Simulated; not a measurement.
# Tl3Y3Mg3, r2SCAN: a self-consistent calculation at fixed positions

Program: an electronic-structure code (development build), plane waves with its own PAW datasets. The cell is strained, with displaced atoms. It was generated, and needn't be a real material.

## Input

Lengths are in Å, energies in eV and positions fractional. Keys for the starting density, mixing and convergence are left out.

```yaml
crystal:
  lattice:
    - [3.782215, 6.269399, -0.084285]
    - [-3.435357, 6.06914, -0.052652]
    - [-0.019382, -0.048442, 4.490493]
  atoms:
    - { symbol: Tl, position: [0.330874, 0.356046, 0.521285] }
    - { symbol: Tl, position: [0.641105, 0.693767, 0.468841] }
    - { symbol: "Y", position: [0.578988, 0.437639, 0.00868] }
    - { symbol: "Y", position: [0.443975, 0.993885, 0.035644] }
    - { symbol: "Y", position: [0.997359, 0.561825, 0.999794] }
    - { symbol: Tl, position: [0.988381, 0.006323, 0.008916] }
    - { symbol: Mg, position: [0.224026, 0.784072, 0.511494] }
    - { symbol: Mg, position: [0.743983, 0.003859, 0.470782] }
    - { symbol: Mg, position: [0.987276, 0.247391, 0.488352] }
kpoints:
  mp_grid: { grid: [3, 3, 4], shift: [0.5, 0.5, 0.0] }
magnetization:
  spin_polarized: false
scf:
  occupations: { method: gaussian, width: 0.0489 }
  lower_state_search: "off"
hamiltonian:
  pseudopotentials: { kind: paw }
  xc: r2scan
basis:
  ecutwfc: 500
```

## Result

- Free energy: -51736.3967 eV per cell, -5748.4885 eV per atom (its zero depends on the PAW datasets)
- Energy extrapolated to zero smearing: -51736.3964 eV per cell
- Valence electrons: 102
- k-points at the start of the run: 19
- Spin: not polarised

Electrons near each atom are the smooth valence density's integral over a sphere (radii in Å: Tl 1.40, Y 1.40, Mg 1.40). The spheres may overlap, only waves up to 11 Å⁻¹ are summed, and the values aren't ionic charges.

| Atom | Electrons |
|---|---|
| Tl 1 | 11.66 |
| Tl 2 | 11.78 |
| Y 3 | 8.90 |
| Y 4 | 8.94 |
| Y 5 | 8.86 |
| Tl 6 | 11.65 |
| Mg 7 | 9.15 |
| Mg 8 | 9.18 |
| Mg 9 | 9.12 |

Long-wave Fourier components of the smooth valence density, as the integral over the cell of the density times exp(-iG·r), in electrons:

| h k l | d, Å | Re | Im |
|---|---|---|---|
| 1 0 0 | 6.379 | 1.32 | 1.87 |
| 1 1 0 | 6.161 | 3.14 | -0.44 |
| 0 1 0 | 6.077 | 3.79 | 1.11 |
| 0 0 1 | 4.490 | -11.8 | -4.76 |
| 1 0 -1 | 3.703 | -0.02 | 0.65 |
| 1 1 -1 | 3.666 | 4.27 | -1.98 |
| 2 1 0 | 3.657 | 13.1 | -4.29 |
| 1 0 1 | 3.641 | 7.84 | 3.16 |
| 0 1 -1 | 3.618 | 0.22 | 2.09 |
| 1 -1 0 | 3.604 | 8.46 | 8.12 |
| 0 1 1 | 3.604 | 2.54 | -3.91 |
| 1 1 1 | 3.592 | -0.09 | 0.85 |
| 1 2 0 | 3.486 | 11.4 | 1.87 |
| 2 0 0 | 3.189 | 7.77 | -2.52 |

This state isn't known to be the ground state.
